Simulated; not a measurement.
# V2Ca6N5, LDA: a self-consistent calculation at fixed positions

Program: an electronic-structure code (development build), plane waves with its own PAW datasets. The cell is a crystal's, with a point defect. It was generated, and needn't be a real material.

## Input

Lengths are in Å, energies in eV and positions fractional. Keys for the starting density, mixing and convergence are left out.

```yaml
crystal:
  lattice:
    - [6.713345, 0.016572, -0.036551]
    - [0.012494, 5.062604, 0.00296]
    - [1.259464, 0.007052, 6.639643]
  atoms:
    - { symbol: V, position: [0.806718, 0.228204, 0.310367] }
    - { symbol: V, position: [0.172371, 0.77249, 0.687095] }
    - { symbol: Ca, position: [0.388249, 0.232392, 0.88236] }
    - { symbol: Ca, position: [0.594636, 0.70501, 0.097268] }
    - { symbol: Ca, position: [0.919901, 0.246593, 0.81751] }
    - { symbol: Ca, position: [0.084438, 0.768715, 0.195618] }
    - { symbol: Ca, position: [0.274208, 0.296687, 0.40112] }
    - { symbol: Ca, position: [0.629832, 0.813608, 0.619879] }
    - { symbol: "N", position: [0.63652, 0.241829, 0.13471] }
    - { symbol: "N", position: [0.344244, 0.757644, 0.87794] }
    - { symbol: "N", position: [0.689066, 0.287416, 0.566218] }
    - { symbol: "N", position: [0.917991, 0.777005, 0.802832] }
    - { symbol: "N", position: [0.081764, 0.221608, 0.175015] }
kpoints:
  mp_grid: { grid: [3, 4, 3], shift: [0.5, 0.5, 0.0] }
magnetization:
  spin_polarized: false
scf:
  occupations: { method: fermi_dirac }
  lower_state_search: "off"
hamiltonian:
  pseudopotentials: { kind: paw }
  xc: lda
basis:
  ecutwfc: 420
```

## Result

- Free energy: -18236.7451 eV per cell, -1402.8265 eV per atom (its zero depends on the PAW datasets)
- Energy extrapolated to zero smearing: -18236.6441 eV per cell
- Valence electrons: 111
- k-points at the start of the run: 18
- Spin: not polarised

Electrons near each atom are the smooth valence density's integral over a sphere (radii in Å: V 1.40, Ca 1.40, N 1.02). The spheres may overlap, only waves up to 11 Å⁻¹ are summed, and the values aren't ionic charges.

| Atom | Electrons |
|---|---|
| V 1 | 13.35 |
| V 2 | 12.96 |
| Ca 3 | 8.58 |
| Ca 4 | 8.57 |
| Ca 5 | 8.60 |
| Ca 6 | 8.60 |
| Ca 7 | 8.66 |
| Ca 8 | 8.63 |
| N 9 | 4.82 |
| N 10 | 4.82 |
| N 11 | 4.79 |
| N 12 | 4.85 |
| N 13 | 4.82 |

Long-wave Fourier components of the smooth valence density, as its integral over the cell times exp(-iG·r), in electrons:

| h k l | d, Å | Re | Im |
|---|---|---|---|
| 0 0 1 | 6.646 | 3.49 | 3.28 |
| 1 0 0 | 6.603 | 4.41 | 1.40 |
| 1 0 1 | 5.176 | 5.89 | -4.56 |
| 0 1 0 | 5.063 | 4.60 | -5.01 |
| 1 0 -1 | 4.310 | -9.84 | -0.30 |
| 0 1 1 | 4.030 | -17.3 | 7.34 |
| 1 1 0 | 4.027 | 14.4 | 0.42 |
| 0 1 -1 | 4.025 | 16.6 | 0.15 |
| 1 -1 0 | 4.008 | -8.76 | 1.83 |
| 1 1 1 | 3.627 | -1.99 | -6.71 |
| 1 -1 1 | 3.611 | 8.03 | -5.65 |
| 0 0 2 | 3.323 | -19.5 | -2.91 |
| 2 0 0 | 3.301 | -9.41 | -8.43 |
| 1 1 -1 | 3.285 | 1.06 | -1.95 |

This state isn't known to be the ground state.
